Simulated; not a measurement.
# Mg4Ni4Ge4, PBE: a self-consistent calculation at fixed positions

Program: an electronic-structure code (development build), plane waves with its own PAW datasets. The cell is disordered. It was generated, and needn't be a real material.

## Input

Lengths are in Å, energies in eV and positions fractional. Keys for the starting density, mixing and convergence are left out.

```yaml
crystal:
  lattice:
    - [5.919291, 0.509737, 0.995816]
    - [-0.134916, 6.073371, 0.102276]
    - [1.075274, -0.119151, 5.597189]
  atoms:
    - { symbol: Mg, position: [0.309633, 0.171656, 0.391959] }
    - { symbol: Mg, position: [0.89381, 0.189667, 0.196844] }
    - { symbol: Mg, position: [0.055329, 0.756499, 0.498554] }
    - { symbol: Mg, position: [0.499708, 0.794125, 0.476732] }
    - { symbol: Ni, position: [0.379588, 0.576493, 0.884289] }
    - { symbol: Ni, position: [0.951221, 0.612161, 0.118551] }
    - { symbol: Ni, position: [0.935226, 0.234233, 0.751114] }
    - { symbol: Ni, position: [0.561069, 0.472985, 0.185742] }
    - { symbol: Ge, position: [0.496649, 0.933161, 0.999738] }
    - { symbol: Ge, position: [0.609857, 0.131865, 0.626338] }
    - { symbol: Ge, position: [0.751434, 0.484297, 0.541441] }
    - { symbol: Ge, position: [0.149399, 0.917947, 0.867685] }
kpoints:
  mp_grid: { grid: [3, 3, 4], shift: [0.5, 0.5, 0.0] }
magnetization:
  spin_polarized: false
scf:
  occupations: { method: fermi_dirac, width: 0.0445 }
  lower_state_search: "off"
hamiltonian:
  pseudopotentials: { kind: paw }
  xc: pbe
basis:
  ecutwfc: 420
```

## Result

- Free energy: -48230.2055 eV per cell, -4019.1838 eV per atom (its zero depends on the PAW datasets)
- Energy extrapolated to zero smearing: -48230.1858 eV per cell
- Valence electrons: 168
- k-points at the start of the run: 19
- Spin: not polarised

Electrons near each atom are the smooth valence density's integral over a sphere (radii in Å: Mg 1.40, Ni 1.38, Ge 1.40). The spheres may overlap, only waves up to 11 Å⁻¹ are summed, and the values aren't ionic charges.

| Atom | Electrons |
|---|---|
| Mg 1 | 9.28 |
| Mg 2 | 9.34 |
| Mg 3 | 9.06 |
| Mg 4 | 9.53 |
| Ni 5 | 17.68 |
| Ni 6 | 17.62 |
| Ni 7 | 17.68 |
| Ni 8 | 17.57 |
| Ge 9 | 13.11 |
| Ge 10 | 13.37 |
| Ge 11 | 13.41 |
| Ge 12 | 13.29 |

Long-wave Fourier components of the smooth valence density, as its integral over the cell times exp(-iG·r), in electrons:

| h k l | d, Å | Re | Im |
|---|---|---|---|
| 0 1 0 | 6.059 | -13.7 | 1.25 |
| 1 0 0 | 5.637 | -7.76 | 10.6 |
| 0 0 1 | 5.346 | 9.69 | 6.96 |
| 1 0 1 | 4.799 | 9.43 | -9.16 |
| 1 1 0 | 4.286 | 23.7 | -21.6 |
| 0 1 -1 | 4.077 | -13.6 | -4.56 |
| 1 -1 0 | 3.985 | -17.6 | -9.65 |
| 0 1 1 | 3.944 | -0.21 | 32.3 |
| 1 1 1 | 3.822 | 14.7 | 19.6 |
| 1 -1 1 | 3.704 | -21.1 | -1.60 |
| 1 0 -1 | 3.343 | -6.63 | -18.2 |
| 0 2 0 | 3.030 | 7.52 | -21.7 |
| 1 1 -1 | 3.010 | 5.06 | -16.1 |
| 2 0 1 | 2.952 | 21.2 | 6.49 |

This state isn't known to be the ground state.
